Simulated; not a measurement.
# Ga2Ca2N2F, PBE: a self-consistent calculation at fixed positions

Program: an electronic-structure code (development build), plane waves with its own PAW datasets. The cell is a crystal's, with a point defect. It was generated, and needn't be a real material.

## Input

Lengths are in Å, energies in eV and positions fractional. Keys for the starting density, mixing and convergence are left out.

```yaml
crystal:
  lattice:
    - [3.584787, -0.0644, 0.077923]
    - [-0.0644, 3.561779, 0.029723]
    - [0.164969, 0.062925, 7.542403]
  atoms:
    - { symbol: Ga, position: [0.994146, 0.498881, 0.08405] }
    - { symbol: Ga, position: [0.500985, 0.002666, 0.91259] }
    - { symbol: Ca, position: [0.008609, 0.499079, 0.646691] }
    - { symbol: Ca, position: [0.485119, 0.99992, 0.345472] }
    - { symbol: "N", position: [0.991435, 0.495757, 0.334367] }
    - { symbol: "N", position: [0.506252, 0.99448, 0.672666] }
    - { symbol: F, position: [0.484081, 0.54323, 0.007664] }
kpoints:
  mp_grid: { grid: [5, 5, 3], shift: [0.0, 0.0, 0.0] }
magnetization:
  spin_polarized: false
scf:
  occupations: { method: fermi_dirac, width: 0.0366 }
  lower_state_search: "off"
hamiltonian:
  pseudopotentials: { kind: paw }
  xc: pbe
total_charge: -2
basis:
  ecutwfc: 420
```

## Result

- Free energy: -12752.8775 eV per cell, -1821.8396 eV per atom (its zero depends on the PAW datasets)
- Energy extrapolated to zero smearing: -12752.8702 eV per cell
- Valence electrons: 65
- k-points at the start of the run: 38
- Spin: not polarised

Electrons near each atom are the smooth valence density's integral over a sphere (radii in Å: Ga 1.40, Ca 1.40, N 1.02, F 0.96). The spheres may overlap, only waves up to 11 Å⁻¹ are summed, and the values aren't ionic charges.

| Atom | Electrons |
|---|---|
| Ga 1 | 13.16 |
| Ga 2 | 13.33 |
| Ca 3 | 8.90 |
| Ca 4 | 8.89 |
| N 5 | 4.93 |
| N 6 | 4.97 |
| F 7 | 7.01 |

Long-wave Fourier components of the smooth valence density, as its integral over the cell times exp(-iG·r), in electrons:

| h k l | d, Å | Re | Im |
|---|---|---|---|
| 0 0 1 | 7.536 | 12.4 | -0.25 |
| 0 0 2 | 3.768 | 7.11 | -0.37 |
| 1 0 0 | 3.580 | -5.50 | -0.71 |
| 0 1 0 | 3.560 | -5.35 | 1.25 |
| 1 0 1 | 3.291 | -5.74 | -5.93 |
| 0 1 1 | 3.241 | -4.98 | 7.80 |
| 0 1 -1 | 3.197 | -4.83 | -5.27 |
| 1 0 -1 | 3.180 | -5.56 | 6.17 |
| 1 0 2 | 2.655 | -3.57 | -18.7 |
| 0 1 2 | 2.611 | -5.38 | 20.4 |
| 1 -1 0 | 2.572 | -28.0 | 1.37 |
| 0 1 -2 | 2.565 | -5.96 | -17.8 |
| 1 0 -2 | 2.540 | -4.08 | 17.8 |
| 0 0 3 | 2.512 | 19.3 | -0.45 |

This state isn't known to be the ground state.
